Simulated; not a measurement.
# Rb3Cl6Sc, PBE: a self-consistent calculation at fixed positions

Program: an electronic-structure code (development build), plane waves with its own PAW datasets. The cell is disordered. It was generated, and needn't be a real material.

## Input

Lengths are in Å, energies in eV and positions fractional. Keys for the starting density, mixing and convergence are left out.

```yaml
crystal:
  lattice:
    - [6.457121, 1.056353, -0.350289]
    - [1.169152, 7.705067, -0.417734]
    - [0.252668, 0.109809, 6.328348]
  atoms:
    - { symbol: Rb, position: [0.106286, 0.439968, 0.260895] }
    - { symbol: Rb, position: [0.158538, 0.727196, 0.770917] }
    - { symbol: Rb, position: [0.757673, 0.440304, 0.750642] }
    - { symbol: Cl, position: [0.373363, 0.914555, 0.43733] }
    - { symbol: Cl, position: [0.53703, 0.223993, 0.034775] }
    - { symbol: Cl, position: [0.717585, 0.0384, 0.73586] }
    - { symbol: Cl, position: [0.545912, 0.153984, 0.40854] }
    - { symbol: Cl, position: [0.234913, 0.030476, 0.084829] }
    - { symbol: Cl, position: [0.987497, 0.086789, 0.46294] }
    - { symbol: Sc, position: [0.692616, 0.84418, 0.1138] }
kpoints:
  mp_grid: { grid: [3, 3, 3], shift: [0.5, 0.5, 0.0] }
magnetization:
  spin_polarized: false
scf:
  occupations: { method: fermi_dirac }
  lower_state_search: "off"
hamiltonian:
  pseudopotentials: { kind: paw }
  xc: pbe
basis:
  ecutwfc: 420
```

## Result

- Free energy: -18417.1542 eV per cell, -1841.7154 eV per atom (its zero depends on the PAW datasets)
- Energy extrapolated to zero smearing: -18417.0065 eV per cell
- Valence electrons: 80
- k-points at the start of the run: 14
- Spin: not polarised

Electrons near each atom are the smooth valence density's integral over a sphere (radii in Å: Rb 1.40, Cl 1.28, Sc 1.40). The spheres may overlap, only waves up to 11 Å⁻¹ are summed, and the values aren't ionic charges.

| Atom | Electrons |
|---|---|
| Rb 1 | 7.47 |
| Rb 2 | 7.47 |
| Rb 3 | 7.46 |
| Cl 4 | 6.24 |
| Cl 5 | 6.23 |
| Cl 6 | 6.23 |
| Cl 7 | 6.24 |
| Cl 8 | 6.24 |
| Cl 9 | 6.22 |
| Sc 10 | 9.19 |

Long-wave Fourier components of the smooth valence density, as its integral over the cell times exp(-iG·r), in electrons:

| h k l | d, Å | Re | Im |
|---|---|---|---|
| 0 1 0 | 7.418 | 18.2 | -4.29 |
| 0 0 1 | 6.331 | 1.59 | -4.30 |
| 1 0 0 | 6.230 | -3.85 | 4.43 |
| 1 1 0 | 5.722 | -5.73 | 4.79 |
| 0 1 -1 | 4.884 | 1.48 | 10.1 |
| 0 1 1 | 4.750 | -6.73 | -1.81 |
| 1 0 -1 | 4.445 | 3.87 | -0.04 |
| 1 0 1 | 4.436 | -11.5 | 6.73 |
| 1 1 -1 | 4.296 | -5.35 | -12.8 |
| 1 1 1 | 4.196 | -8.65 | 21.8 |
| 1 -1 0 | 4.176 | -13.0 | -2.87 |
| 1 2 0 | 3.735 | 3.56 | -1.58 |
| 0 2 0 | 3.709 | 6.12 | 2.94 |
| 1 -1 1 | 3.510 | 12.1 | -9.60 |

This state isn't known to be the ground state.
